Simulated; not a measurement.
# PC6O6, r2SCAN: a self-consistent calculation at fixed positions

Program: an electronic-structure code (development build), plane waves with its own PAW datasets. The system is an isolated atom, molecule or cluster in a periodic box.

## Input

Lengths are in Å, energies in eV and positions fractional. Keys for the starting density, mixing and convergence are left out.

```yaml
crystal:
  lattice:
    - [13.156289, 0.0, 0.0]
    - [0.0, 13.219369, 0.0]
    - [0.0, 0.0, 13.259245]
  atoms:
    - { symbol: P, position: [0.499241903, 0.497583509, 0.50115408] }
    - { symbol: C, position: [0.502832568, 0.514397516, 0.631551492] }
    - { symbol: O, position: [0.513025632, 0.514648524, 0.716631719] }
    - { symbol: C, position: [0.36423972, 0.483760654, 0.519818724] }
    - { symbol: O, position: [0.285585813, 0.477926174, 0.519562983] }
    - { symbol: C, position: [0.488879071, 0.486589926, 0.368685186] }
    - { symbol: O, position: [0.484562825, 0.472388299, 0.283368281] }
    - { symbol: C, position: [0.626603383, 0.50995392, 0.482721967] }
    - { symbol: O, position: [0.714414187, 0.521079935, 0.474803429] }
    - { symbol: C, position: [0.518826106, 0.372916094, 0.5075697] }
    - { symbol: O, position: [0.514094555, 0.284223065, 0.523247559] }
    - { symbol: C, position: [0.484438265, 0.615387246, 0.487737504] }
    - { symbol: O, position: [0.477414547, 0.715776935, 0.474796137] }
kpoints:
  mp_grid: { grid: [1, 1, 1], shift: [0.0, 0.0, 0.0] }
magnetization:
  spin_polarized: false
scf:
  occupations: { method: fermi_dirac }
  lower_state_search: "off"
hamiltonian:
  pseudopotentials: { kind: paw }
  xc: r2scan
total_charge: 1
basis:
  ecutwfc: 500
```

## Result

- Free energy: -5656.2671 eV per cell, -435.0975 eV per atom (its zero depends on the PAW datasets)
- Energy extrapolated to zero smearing: -5656.1145 eV per cell
- Valence electrons: 64
- k-points at the start of the run: 1
- Spin: not polarised

Electrons near each atom are the smooth valence density's integral over a sphere (radii in Å: P 1.39, C 1.06, O 0.95). The spheres may overlap, only waves up to 11 Å⁻¹ are summed, and the values aren't ionic charges.

| Atom | Electrons |
|---|---|
| P 1 | 8.30 |
| C 2 | 5.09 |
| O 3 | 5.98 |
| C 4 | 5.58 |
| O 5 | 6.19 |
| C 6 | 5.00 |
| O 7 | 5.95 |
| C 8 | 4.97 |
| O 9 | 5.91 |
| C 10 | 4.91 |
| O 11 | 5.88 |
| C 12 | 4.45 |
| O 13 | 5.62 |

Long-wave Fourier components of the smooth valence density, as its integral over the cell times exp(-iG·r), in electrons:

| h k l | d, Å | Re | Im |
|---|---|---|---|
| 0 0 1 | 13.259 | -50.4 | -0.33 |
| 0 1 0 | 13.219 | -50.7 | -0.81 |
| 1 0 0 | 13.156 | -50.7 | -0.61 |
| 0 1 1 | 9.362 | 38.1 | 0.62 |
| 0 1 -1 | 9.362 | 37.4 | 0.27 |
| 1 0 1 | 9.339 | 38.4 | 0.65 |
| 1 0 -1 | 9.339 | 37.0 | 0.33 |
| 1 1 0 | 9.325 | 37.8 | 1.11 |
| 1 -1 0 | 9.325 | 38.3 | -0.38 |
| 1 1 1 | 7.628 | -26.7 | -0.67 |
| 1 1 -1 | 7.628 | -24.7 | -0.64 |
| 1 -1 1 | 7.628 | -26.6 | 0.08 |
| 1 -1 -1 | 7.628 | -25.3 | 0.16 |
| 0 0 2 | 6.630 | 28.2 | 0.59 |

This state isn't known to be the ground state.
